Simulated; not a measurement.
# BiAgSr2Cl6, PBE: a self-consistent calculation at fixed positions

Program: an electronic-structure code (development build), plane waves with its own PAW datasets. The cell is a known structure type with other elements put in, at an estimated volume. It was generated, and needn't be a real material.

## Input

Lengths are in Å, energies in eV and positions fractional. Keys for the starting density, mixing and convergence are left out.

```yaml
crystal:
  lattice:
    - [0.0, 5.280712, 5.280712]
    - [5.280712, 0.0, 5.280712]
    - [5.280712, 5.280712, 0.0]
  atoms:
    - { symbol: Bi, position: [0.0, 0.0, 0.0] }
    - { symbol: Ag, position: [0.5, 0.5, 0.5] }
    - { symbol: Sr, position: [0.75, 0.75, 0.75] }
    - { symbol: Sr, position: [0.25, 0.25, 0.25] }
    - { symbol: Cl, position: [0.7522, 0.7522, 0.2478] }
    - { symbol: Cl, position: [0.2478, 0.2478, 0.7522] }
    - { symbol: Cl, position: [0.2478, 0.7522, 0.7522] }
    - { symbol: Cl, position: [0.7522, 0.2478, 0.2478] }
    - { symbol: Cl, position: [0.7522, 0.2478, 0.7522] }
    - { symbol: Cl, position: [0.2478, 0.7522, 0.2478] }
kpoints:
  mp_grid: { grid: [3, 3, 3], shift: [0.0, 0.0, 0.0] }
magnetization:
  spin_polarized: false
scf:
  occupations: { method: cold, width: 0.1164 }
  lower_state_search: "off"
hamiltonian:
  pseudopotentials: { kind: paw }
  xc: pbe
basis:
  ecutwfc: 420
```

## Result

- Free energy: -33562.3379 eV per cell, -3356.2338 eV per atom (its zero depends on the PAW datasets)
- Energy extrapolated to zero smearing: -33562.3370 eV per cell
- Valence electrons: 96
- k-points at the start of the run: 4
- Spin: not polarised

Electrons near each atom are the smooth valence density's integral over a sphere (radii in Å: Bi 1.40, Ag 1.40, Sr 1.40, Cl 1.28). The spheres may overlap, only waves up to 11 Å⁻¹ are summed, and the values aren't ionic charges.

| Atom | Electrons |
|---|---|
| Bi 1 | 12.82 |
| Ag 2 | 17.99 |
| Sr 3 | 7.84 |
| Sr 4 | 7.84 |
| Cl 5 | 6.22 |
| Cl 6 | 6.22 |
| Cl 7 | 6.22 |
| Cl 8 | 6.22 |
| Cl 9 | 6.22 |
| Cl 10 | 6.22 |

Long-wave Fourier components of the smooth valence density, as its integral over the cell times exp(-iG·r), in electrons:

| h k l | d, Å | Re | Im |
|---|---|---|---|
| 0 0 1 | 6.098 | -4.14 | 0.00 |
| 0 1 0 | 6.098 | -4.14 | 0.00 |
| 1 0 0 | 6.098 | -4.14 | 0.00 |
| 1 1 1 | 6.098 | -4.14 | 0.00 |
| 0 1 1 | 5.281 | 25.2 | 0.00 |
| 1 0 1 | 5.281 | 25.2 | 0.00 |
| 1 1 0 | 5.281 | 25.2 | 0.00 |
| 0 1 -1 | 3.734 | 26.1 | 0.00 |
| 1 0 -1 | 3.734 | 26.1 | 0.00 |
| 1 1 2 | 3.734 | 26.1 | 0.00 |
| 1 2 1 | 3.734 | 26.1 | 0.00 |
| 1 -1 0 | 3.734 | 26.1 | 0.00 |
| 2 1 1 | 3.734 | 26.1 | 0.00 |
| 0 1 2 | 3.184 | -4.96 | 0.00 |

This state isn't known to be the ground state.
